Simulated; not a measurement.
# Tm2Ge4, PBE: a self-consistent calculation at fixed positions

Program: an electronic-structure code (development build), plane waves with its own PAW datasets. The cell matches entry 4001134 of the Crystallography Open Database, at 1.003 times its volume per atom.

## Input

Lengths are in Å, energies in eV and positions fractional. Keys for the starting density, mixing and convergence are left out.

```yaml
crystal:
  lattice:
    - [2.00024522, 7.86636341, 0.0]
    - [2.00024522, -7.86636341, 0.0]
    - [0.0, 0.0, -3.86377114]
  atoms:
    - { symbol: Tm, position: [0.10358, 0.89642, 0.75], spin: 2.0 }
    - { symbol: Tm, position: [0.89642, 0.10358, 0.25], spin: -2.0 }
    - { symbol: Ge, position: [0.7473, 0.2527, 0.75] }
    - { symbol: Ge, position: [0.2527, 0.7473, 0.25] }
    - { symbol: Ge, position: [0.44727, 0.55273, 0.75] }
    - { symbol: Ge, position: [0.55273, 0.44727, 0.25] }
kpoints:
  mp_grid: { grid: [5, 5, 5], shift: [0.0, 0.0, 0.0] }
magnetization:
  spin_polarized: true
scf:
  occupations: { method: fermi_dirac, width: 0.0428 }
hamiltonian:
  pseudopotentials: { kind: paw }
  xc: pbe
basis:
  ecutwfc: 420
```

## Result

- Free energy: -43005.7338 eV per cell, -7167.6223 eV per atom (its zero depends on the PAW datasets)
- Energy extrapolated to zero smearing: -43005.6688 eV per cell
- Valence electrons: 102
- k-points at the start of the run: 63 (the crystal's symmetry wasn't imposed)
- Spin: collinear
- Total spin moment of the cell: about 0.0 μB

Electrons near each atom are the smooth valence density's integral over a sphere (radii in Å: Tm 1.40, Ge 1.40). The spheres may overlap, only waves up to 11 Å⁻¹ are summed, and the values aren't ionic charges. The spin moments are the program's own, from other spheres that don't overlap.

| Atom | Electrons | Spin moment, μB |
|---|---|---|
| Tm 1 | 20.94 | 1.48 |
| Tm 2 | 20.94 | -1.48 |
| Ge 3 | 12.86 | 0.00 |
| Ge 4 | 12.86 | 0.00 |
| Ge 5 | 13.12 | 0.00 |
| Ge 6 | 13.12 | 0.00 |

Long-wave Fourier components of the smooth valence density, as its integral over the cell times exp(-iG·r), in electrons:

| h k l | d, Å | Re | Im |
|---|---|---|---|
| 1 -1 0 | 7.866 | 5.88 | 0.00 |
| 2 -2 0 | 3.933 | -3.54 | 0.00 |
| 0 1 0 | 3.877 | 7.28 | 0.00 |
| 1 0 0 | 3.877 | 7.28 | 0.00 |
| 1 -1 1 | 3.468 | 20.5 | 0.00 |
| 1 -1 -1 | 3.468 | -20.5 | 0.00 |
| 1 -2 0 | 3.181 | -21.9 | 0.00 |
| 2 -1 0 | 3.181 | -21.9 | 0.00 |
| 2 -2 1 | 2.756 | -3.86 | 0.00 |
| 2 -2 -1 | 2.756 | 3.88 | 0.00 |
| 0 1 1 | 2.737 | -5.65 | 0.00 |
| 0 1 -1 | 2.737 | 5.63 | 0.00 |
| 1 0 1 | 2.737 | 5.63 | 0.00 |
| 1 0 -1 | 2.737 | -5.65 | 0.00 |

This state isn't known to be the ground state. An open f shell has many self-consistent states, and a run often ends in a higher one.
